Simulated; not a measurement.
# CsP3Zn4, PBE: a self-consistent calculation at fixed positions

Program: an electronic-structure code (development build), plane waves with its own PAW datasets. The cell matches entry 4326067 of the Crystallography Open Database, at 1.006 times its volume per atom.

## Input

Lengths are in Å, energies in eV and positions fractional. Keys for the starting density, mixing and convergence are left out.

```yaml
crystal:
  lattice:
    - [4.094179, 0.0, 0.0]
    - [0.0, 4.094179, 0.0]
    - [0.0, 0.0, 10.355057]
  atoms:
    - { symbol: Cs, position: [0.0, 0.0, 0.5] }
    - { symbol: P, position: [0.5, 0.5, 0.27771] }
    - { symbol: P, position: [0.5, 0.5, 0.72229] }
    - { symbol: P, position: [0.0, 0.0, 0.0] }
    - { symbol: Zn, position: [0.0, 0.5, 0.15339] }
    - { symbol: Zn, position: [0.5, 0.0, 0.15339] }
    - { symbol: Zn, position: [0.0, 0.5, 0.84661] }
    - { symbol: Zn, position: [0.5, 0.0, 0.84661] }
kpoints:
  mp_grid: { grid: [5, 5, 2], shift: [0.0, 0.0, 0.0] }
magnetization:
  spin_polarized: false
scf:
  occupations: { method: fermi_dirac }
  lower_state_search: "off"
hamiltonian:
  pseudopotentials: { kind: paw }
  xc: pbe
basis:
  ecutwfc: 420
```

## Result

- Free energy: -21216.4685 eV per cell, -2652.0586 eV per atom (its zero depends on the PAW datasets)
- Energy extrapolated to zero smearing: -21216.4583 eV per cell
- Valence electrons: 72
- k-points at the start of the run: 12
- Spin: not polarised

Electrons near each atom are the smooth valence density's integral over a sphere (radii in Å: Cs 1.40, P 1.39, Zn 1.40). The spheres may overlap, only waves up to 11 Å⁻¹ are summed, and the values aren't ionic charges.

| Atom | Electrons |
|---|---|
| Cs 1 | 6.72 |
| P 2 | 4.53 |
| P 3 | 4.53 |
| P 4 | 4.65 |
| Zn 5 | 11.29 |
| Zn 6 | 11.29 |
| Zn 7 | 11.29 |
| Zn 8 | 11.29 |

Long-wave Fourier components of the smooth valence density, as its integral over the cell times exp(-iG·r), in electrons:

| h k l | d, Å | Re | Im |
|---|---|---|---|
| 0 0 1 | 10.355 | 21.3 | 0.00 |
| 0 0 2 | 5.178 | -11.9 | 0.00 |
| 0 1 0 | 4.094 | 1.66 | 0.00 |
| 1 0 0 | 4.094 | 1.66 | 0.00 |
| 0 1 1 | 3.807 | -0.70 | 0.00 |
| 0 1 -1 | 3.807 | -0.70 | 0.00 |
| 1 0 1 | 3.807 | -0.70 | 0.00 |
| 1 0 -1 | 3.807 | -0.70 | 0.00 |
| 0 0 3 | 3.452 | -34.0 | 0.00 |
| 0 1 2 | 3.211 | 9.40 | 0.00 |
| 0 1 -2 | 3.211 | 9.40 | 0.00 |
| 1 0 2 | 3.211 | 9.40 | 0.00 |
| 1 0 -2 | 3.211 | 9.40 | 0.00 |
| 1 1 0 | 2.895 | -25.2 | 0.00 |

This state isn't known to be the ground state.
